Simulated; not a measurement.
# Cr2Li4F8, PBE +U: a self-consistent calculation at fixed positions

Program: an electronic-structure code (development build), plane waves with its own PAW datasets. The cell is a known structure type with other elements put in, at an estimated volume. It was generated, and needn't be a real material.

## Input

Lengths are in Å, energies in eV and positions fractional. Keys for the starting density, mixing and convergence are left out.

```yaml
crystal:
  lattice:
    - [3.10190142, 0.0, 0.0]
    - [0.0, 8.84708951, 0.0]
    - [-0.26096561, 0.0, 5.24209291]
  atoms:
    - { symbol: Cr, position: [0.0, 0.0, 0.0], spin: 3.0 }
    - { symbol: Cr, position: [0.0, 0.5, 0.5], spin: 3.0 }
    - { symbol: Li, position: [0.5128, 0.1826, 0.4272] }
    - { symbol: Li, position: [0.4872, 0.6826, 0.0728] }
    - { symbol: Li, position: [0.4872, 0.8174, 0.5728] }
    - { symbol: Li, position: [0.5128, 0.3174, 0.9272] }
    - { symbol: F, position: [0.5627, 0.4507, 0.2619] }
    - { symbol: F, position: [0.4373, 0.9507, 0.2381] }
    - { symbol: F, position: [0.4373, 0.5493, 0.7381] }
    - { symbol: F, position: [0.5627, 0.0493, 0.7619] }
    - { symbol: F, position: [0.0061, 0.1922, 0.1367] }
    - { symbol: F, position: [0.9939, 0.6922, 0.3633] }
    - { symbol: F, position: [0.9939, 0.8078, 0.8633] }
    - { symbol: F, position: [0.0061, 0.3078, 0.6367] }
kpoints:
  mp_grid: { grid: [6, 2, 4], shift: [0.0, 0.0, 0.0] }
magnetization:
  spin_polarized: true
scf:
  occupations: { method: fermi_dirac }
  lower_state_search: "off"
hamiltonian:
  pseudopotentials: { kind: paw }
  xc: pbe
  hubbard:
    projectors: all-electron-ortho-atomic
    sites: [{ species: Cr, l: d, u_eff: 1.43 }]
basis:
  ecutwfc: 420
```

## Result

- Free energy: -14052.1011 eV per cell, -1003.7215 eV per atom (its zero depends on the PAW datasets)
- Energy extrapolated to zero smearing: -14052.1010 eV per cell
- Valence electrons: 96
- k-points at the start of the run: 28
- Spin: collinear
- Total spin moment of the cell: about 8.0 μB

Electrons near each atom are the smooth valence density's integral over a sphere (radii in Å: Cr 1.40, Li 1.40, F 0.96). The spheres may overlap, only waves up to 11 Å⁻¹ are summed, and the values aren't ionic charges. The spin moments are the program's own, from other spheres that don't overlap.

| Atom | Electrons | Spin moment, μB |
|---|---|---|
| Cr 1 | 14.58 | 2.86 |
| Cr 2 | 14.58 | 2.86 |
| Li 3 | 2.82 | 0.00 |
| Li 4 | 2.82 | 0.00 |
| Li 5 | 2.82 | 0.00 |
| Li 6 | 2.82 | 0.00 |
| F 7 | 6.79 | 0.05 |
| F 8 | 6.79 | 0.05 |
| F 9 | 6.79 | 0.05 |
| F 10 | 6.79 | 0.05 |
| F 11 | 6.78 | 0.02 |
| F 12 | 6.78 | 0.02 |
| F 13 | 6.78 | 0.02 |
| F 14 | 6.78 | 0.02 |

Long-wave Fourier components of the smooth valence density, as its integral over the cell times exp(-iG·r), in electrons:

| h k l | d, Å | Re | Im |
|---|---|---|---|
| 0 1 1 | 4.510 | 27.2 | 0.00 |
| 0 1 -1 | 4.510 | 27.2 | 0.00 |
| 0 2 0 | 4.423 | 18.5 | 0.00 |
| 0 2 1 | 3.381 | -0.71 | 0.00 |
| 0 2 -1 | 3.381 | 0.71 | 0.00 |
| 1 0 0 | 3.098 | 13.5 | 0.00 |
| 1 1 0 | 2.924 | 2.28 | 0.00 |
| 1 -1 0 | 2.924 | -2.28 | 0.00 |
| 0 0 2 | 2.621 | -1.78 | 0.00 |
| 1 1 -1 | 2.606 | 30.5 | 0.00 |
| 1 -1 -1 | 2.606 | 30.5 | 0.00 |
| 0 3 1 | 2.570 | 12.1 | 0.00 |
| 0 3 -1 | 2.570 | 12.1 | 0.00 |
| 1 2 0 | 2.538 | -8.57 | 0.00 |

This state isn't known to be the ground state.
